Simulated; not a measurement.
# RuNaO2, HSE06: a self-consistent calculation at fixed positions

Program: an electronic-structure code (development build), plane waves with its own PAW datasets. The cell matches entry 4343904 of the Crystallography Open Database, at 0.992 times its volume per atom.

## Input

Lengths are in Å, energies in eV and positions fractional. Keys for the starting density, mixing and convergence are left out.

```yaml
crystal:
  lattice:
    - [1.505316, 2.607283, 0.0]
    - [-1.505316, 2.607283, 0.0]
    - [0.0, -1.738185, 5.483481]
  atoms:
    - { symbol: Ru, position: [0.5, 0.5, 0.5], spin: 2.0 }
    - { symbol: Na, position: [0.0, 0.0, 0.0], spin: 0.0 }
    - { symbol: O, position: [0.235, 0.235, 0.705], spin: 0.0 }
    - { symbol: O, position: [0.765, 0.765, 0.295], spin: 0.0 }
kpoints:
  mp_grid: { grid: [7, 7, 4], shift: [0, 0, 0] }
magnetization:
  spin_polarized: true
scf:
  occupations: { method: fermi_dirac }
hamiltonian:
  pseudopotentials: { kind: paw }
  xc: hse06
basis:
  ecutwfc: 420
```

## Result

- Free energy: -8501.1249 eV per cell, -2125.2812 eV per atom (its zero depends on the PAW datasets)
- Energy extrapolated to zero smearing: -8501.1248 eV per cell
- Valence electrons: 37
- k-points at the start of the run: 60
- Spin: collinear
- Total spin moment of the cell: about 1.0 μB

Electrons near each atom are the smooth valence density's integral over a sphere (radii in Å: Ru 1.40, Na 1.40, O 0.95). The spheres may overlap, only waves up to 11 Å⁻¹ are summed, and the values aren't ionic charges. The spin moments are the program's own, from other spheres that don't overlap.

| Atom | Electrons | Spin moment, μB |
|---|---|---|
| Ru 1 | 15.45 | 0.69 |
| Na 2 | 8.49 | 0.00 |
| O 3 | 5.76 | 0.05 |
| O 4 | 5.76 | 0.05 |

Long-wave Fourier components of the smooth valence density, as its integral over the cell times exp(-iG·r), in electrons:

| h k l | d, Å | Re | Im |
|---|---|---|---|
| 0 0 1 | 5.484 | -8.57 | 0.00 |
| 0 0 2 | 2.742 | 8.03 | 0.00 |
| 1 0 0 | 2.575 | -1.19 | 0.00 |
| 0 1 0 | 2.575 | -1.19 | 0.00 |
| 1 1 -1 | 2.575 | -1.19 | 0.00 |
| 1 0 -1 | 2.485 | 6.36 | 0.00 |
| 0 1 -1 | 2.485 | 6.36 | 0.00 |
| 1 1 0 | 2.485 | 6.36 | 0.00 |
| 1 0 1 | 2.202 | 18.8 | 0.00 |
| 0 1 1 | 2.202 | 18.8 | 0.00 |
| 1 1 -2 | 2.202 | 18.8 | 0.00 |
| 1 0 -2 | 2.043 | 2.08 | 0.00 |
| 0 1 -2 | 2.043 | 2.08 | 0.00 |
| 1 1 1 | 2.043 | 2.08 | 0.00 |

This state isn't known to be the ground state.
